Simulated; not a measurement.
# Co3TbMn2, r2SCAN +U: a self-consistent calculation at fixed positions

Program: an electronic-structure code (development build), plane waves with its own PAW datasets. The cell is a known structure type with other elements put in, at an estimated volume. It was generated, and needn't be a real material.

## Input

Lengths are in Å, energies in eV and positions fractional. Keys for the starting density, mixing and convergence are left out.

```yaml
crystal:
  lattice:
    - [4.26191033, 7.38184326, 0.0]
    - [-4.26191033, 7.38184326, 0.0]
    - [0.0, 0.0, 3.92968176]
  atoms:
    - { symbol: Co, position: [0.5, 0.5, 0.5] }
    - { symbol: Co, position: [0.5, 0.0, 0.5] }
    - { symbol: Co, position: [0.0, 0.5, 0.5] }
    - { symbol: Tb, position: [0.0, 0.0, 0.0] }
    - { symbol: Mn, position: [0.3333, 0.3334, 0.0] }
    - { symbol: Mn, position: [0.6666, 0.6667, 0.0] }
kpoints:
  mp_grid: { grid: [3, 3, 5], shift: [0.0, 0.0, 0.5] }
magnetization:
  spin_polarized: true
scf:
  occupations: { method: cold, width: 0.0317 }
hamiltonian:
  pseudopotentials: { kind: paw }
  xc: r2scan
  hubbard:
    projectors: all-electron-ortho-atomic
    sites:
      - { species: Co, l: d, u_eff: 4.47 }
      - { species: Mn, l: d, u_eff: 1.75 }
      - { species: Tb, l: f, u_eff: 2.54 }
basis:
  ecutwfc: 500
```

## Result

- Free energy: -33145.1752 eV per cell, -5524.1959 eV per atom (its zero depends on the PAW datasets)
- Energy extrapolated to zero smearing: -33145.1748 eV per cell
- Valence electrons: 100
- k-points at the start of the run: 23 (the crystal's symmetry wasn't imposed)
- Spin: collinear
- Total spin moment of the cell: about -9.0 μB

Electrons near each atom are the smooth valence density's integral over a sphere (radii in Å: Co 1.39, Tb 1.40, Mn 1.40). The spheres may overlap, only waves up to 11 Å⁻¹ are summed, and the values aren't ionic charges. The spin moments are the program's own, from other spheres that don't overlap.

| Atom | Electrons | Spin moment, μB |
|---|---|---|
| Co 1 | 15.87 | 2.08 |
| Co 2 | 15.87 | 2.08 |
| Co 3 | 15.87 | 2.08 |
| Tb 4 | 16.62 | -5.33 |
| Mn 5 | 13.52 | -4.87 |
| Mn 6 | 13.52 | -4.87 |

Long-wave Fourier components of the smooth valence density, as its integral over the cell times exp(-iG·r), in electrons:

| h k l | d, Å | Re | Im |
|---|---|---|---|
| 0 1 0 | 7.382 | -13.0 | 0.00 |
| 1 0 0 | 7.382 | -13.0 | 0.00 |
| 1 1 0 | 7.382 | -13.0 | 0.00 |
| 1 -1 0 | 4.262 | 23.9 | 0.02 |
| 1 2 0 | 4.262 | 23.9 | -0.01 |
| 2 1 0 | 4.262 | 23.9 | 0.01 |
| 0 0 1 | 3.930 | -5.46 | 0.00 |
| 0 2 0 | 3.691 | 43.3 | 0.01 |
| 2 0 0 | 3.691 | 43.3 | -0.01 |
| 2 2 0 | 3.691 | 43.3 | 0.00 |
| 0 1 1 | 3.469 | 15.1 | 0.00 |
| 0 1 -1 | 3.469 | 15.1 | 0.00 |
| 1 0 1 | 3.469 | 15.1 | 0.00 |
| 1 0 -1 | 3.469 | 15.1 | 0.00 |

This state isn't known to be the ground state. An open f shell has many self-consistent states, and a run often ends in a higher one.
